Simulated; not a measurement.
# F6OHg, r2SCAN: a self-consistent calculation at fixed positions

Program: an electronic-structure code (development build), plane waves with its own PAW datasets. The cell is a known structure type with other elements put in, then strained and with its atoms displaced. It was generated, and needn't be a real material.

## Input

Lengths are in Å, energies in eV and positions fractional. Keys for the starting density, mixing and convergence are left out.

```yaml
crystal:
  lattice:
    - [4.924189, 0.005639, -0.008869]
    - [-2.457211, 4.256927, 0.002133]
    - [-0.01148, -2.842292, 4.577615]
  atoms:
    - { symbol: F, position: [0.259686, 0.842616, 0.773208] }
    - { symbol: F, position: [0.896775, 0.159571, 0.762506] }
    - { symbol: F, position: [0.613302, 0.536363, 0.796007] }
    - { symbol: F, position: [0.766918, 0.167958, 0.226232] }
    - { symbol: F, position: [0.090029, 0.861295, 0.222626] }
    - { symbol: F, position: [0.370891, 0.4708, 0.204077] }
    - { symbol: O, position: [0.995612, 0.009554, 0.014458] }
    - { symbol: Hg, position: [0.482587, 0.983462, 0.498199] }
kpoints:
  mp_grid: { grid: [5, 5, 4], shift: [0.0, 0.5, 0.0] }
magnetization:
  spin_polarized: false
scf:
  occupations: { method: fermi_dirac }
  lower_state_search: "off"
hamiltonian:
  pseudopotentials: { kind: paw }
  xc: r2scan
basis:
  ecutwfc: 500
```

## Result

- Free energy: -19236.2576 eV per cell, -2404.5322 eV per atom (its zero depends on the PAW datasets)
- Energy extrapolated to zero smearing: -19236.2232 eV per cell
- Valence electrons: 68
- k-points at the start of the run: 51
- Spin: not polarised

Electrons near each atom are the smooth valence density's integral over a sphere (radii in Å: F 0.96, O 0.95, Hg 1.40). The spheres may overlap, only waves up to 11 Å⁻¹ are summed, and the values aren't ionic charges.

| Atom | Electrons |
|---|---|
| F 1 | 6.61 |
| F 2 | 6.62 |
| F 3 | 6.56 |
| F 4 | 6.54 |
| F 5 | 6.58 |
| F 6 | 6.60 |
| O 7 | 5.03 |
| Hg 8 | 18.75 |

Long-wave Fourier components of the smooth valence density, as its integral over the cell times exp(-iG·r), in electrons:

| h k l | d, Å | Re | Im |
|---|---|---|---|
| 0 0 1 | 4.576 | -3.83 | -0.40 |
| 1 0 0 | 4.071 | -8.70 | -1.55 |
| 1 -1 0 | 4.071 | -9.88 | 1.65 |
| 0 1 -1 | 4.070 | -8.77 | -0.66 |
| 1 0 -1 | 3.630 | 20.0 | 3.06 |
| 0 1 0 | 3.618 | 19.9 | 0.79 |
| 1 -1 1 | 3.615 | 20.5 | -1.19 |
| 1 -1 -1 | 2.676 | 15.5 | 1.34 |
| 0 1 -2 | 2.674 | 13.9 | 2.40 |
| 1 0 1 | 2.670 | 11.2 | -0.47 |
| 1 1 -1 | 2.462 | 2.15 | 2.56 |
| 2 -1 0 | 2.462 | 0.86 | 1.28 |
| 1 -2 1 | 2.458 | -3.82 | -2.64 |
| 1 0 -2 | 2.313 | -6.33 | 0.83 |

This state isn't known to be the ground state.
